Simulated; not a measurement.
# In2La4Ge4, a composed functional: a self-consistent calculation at fixed positions

Program: an electronic-structure code (development build), plane waves with its own PAW datasets. The cell is a known structure type with other elements put in, at an estimated volume. It was generated, and needn't be a real material.

## Input

Lengths are in Å, energies in eV and positions fractional. Keys for the starting density, mixing and convergence are left out.

```yaml
crystal:
  lattice:
    - [7.585499, 0.0, 0.0]
    - [0.0, 7.585499, 0.0]
    - [0.0, 0.0, 4.394033]
  atoms:
    - { symbol: In, position: [0.0, 0.0, 0.0] }
    - { symbol: In, position: [0.5, 0.5, 0.0] }
    - { symbol: La, position: [0.17965, 0.67965, 0.5] }
    - { symbol: La, position: [0.32035, 0.17965, 0.5] }
    - { symbol: La, position: [0.82035, 0.32035, 0.5] }
    - { symbol: La, position: [0.67965, 0.82035, 0.5] }
    - { symbol: Ge, position: [0.38192, 0.88192, 0.0] }
    - { symbol: Ge, position: [0.11808, 0.38192, 0.0] }
    - { symbol: Ge, position: [0.61808, 0.11808, 0.0] }
    - { symbol: Ge, position: [0.88192, 0.61808, 0.0] }
kpoints:
  mp_grid: { grid: [3, 3, 4], shift: [0.5, 0.5, 0.5] }
magnetization:
  spin_polarized: false
scf:
  occupations: { method: fermi_dirac, width: 0.0865 }
  lower_state_search: "off"
hamiltonian:
  pseudopotentials: { kind: paw }
  xc:
    exchange: { pbe: { weight: 1.0, kappa: 1.222, mu: 0.1576 } }
    correlation: lda
basis:
  ecutwfc: 420
```

## Result

- Free energy: -53446.8174 eV per cell, -5344.6817 eV per atom (its zero depends on the PAW datasets)
- Energy extrapolated to zero smearing: -53446.7318 eV per cell
- Valence electrons: 126
- k-points at the start of the run: 6
- Spin: not polarised

Electrons near each atom are the smooth valence density's integral over a sphere (radii in Å: In 1.40, La 1.40, Ge 1.40). The spheres may overlap, only waves up to 11 Å⁻¹ are summed, and the values aren't ionic charges.

| Atom | Electrons |
|---|---|
| In 1 | 11.53 |
| In 2 | 11.53 |
| La 3 | 8.31 |
| La 4 | 8.31 |
| La 5 | 8.31 |
| La 6 | 8.31 |
| Ge 7 | 13.13 |
| Ge 8 | 13.13 |
| Ge 9 | 13.13 |
| Ge 10 | 13.13 |

Long-wave Fourier components of the smooth valence density, as its integral over the cell times exp(-iG·r), in electrons:

| h k l | d, Å | Re | Im |
|---|---|---|---|
| 1 1 0 | 5.364 | -11.0 | 0.00 |
| 1 -1 0 | 5.364 | -11.0 | 0.00 |
| 0 0 1 | 4.394 | 39.7 | 0.00 |
| 0 2 0 | 3.793 | 7.70 | 0.00 |
| 2 0 0 | 3.793 | 7.70 | 0.00 |
| 1 1 1 | 3.399 | -2.25 | 0.00 |
| 1 1 -1 | 3.399 | -2.25 | 0.00 |
| 1 -1 1 | 3.399 | -2.25 | 0.00 |
| 1 -1 -1 | 3.399 | -2.25 | 0.00 |
| 1 2 0 | 3.392 | 14.6 | 0.00 |
| 1 -2 0 | 3.392 | -14.6 | 0.00 |
| 2 1 0 | 3.392 | -14.6 | 0.00 |
| 2 -1 0 | 3.392 | 14.6 | 0.00 |
| 0 2 1 | 2.871 | 27.1 | 0.00 |

This state isn't known to be the ground state.
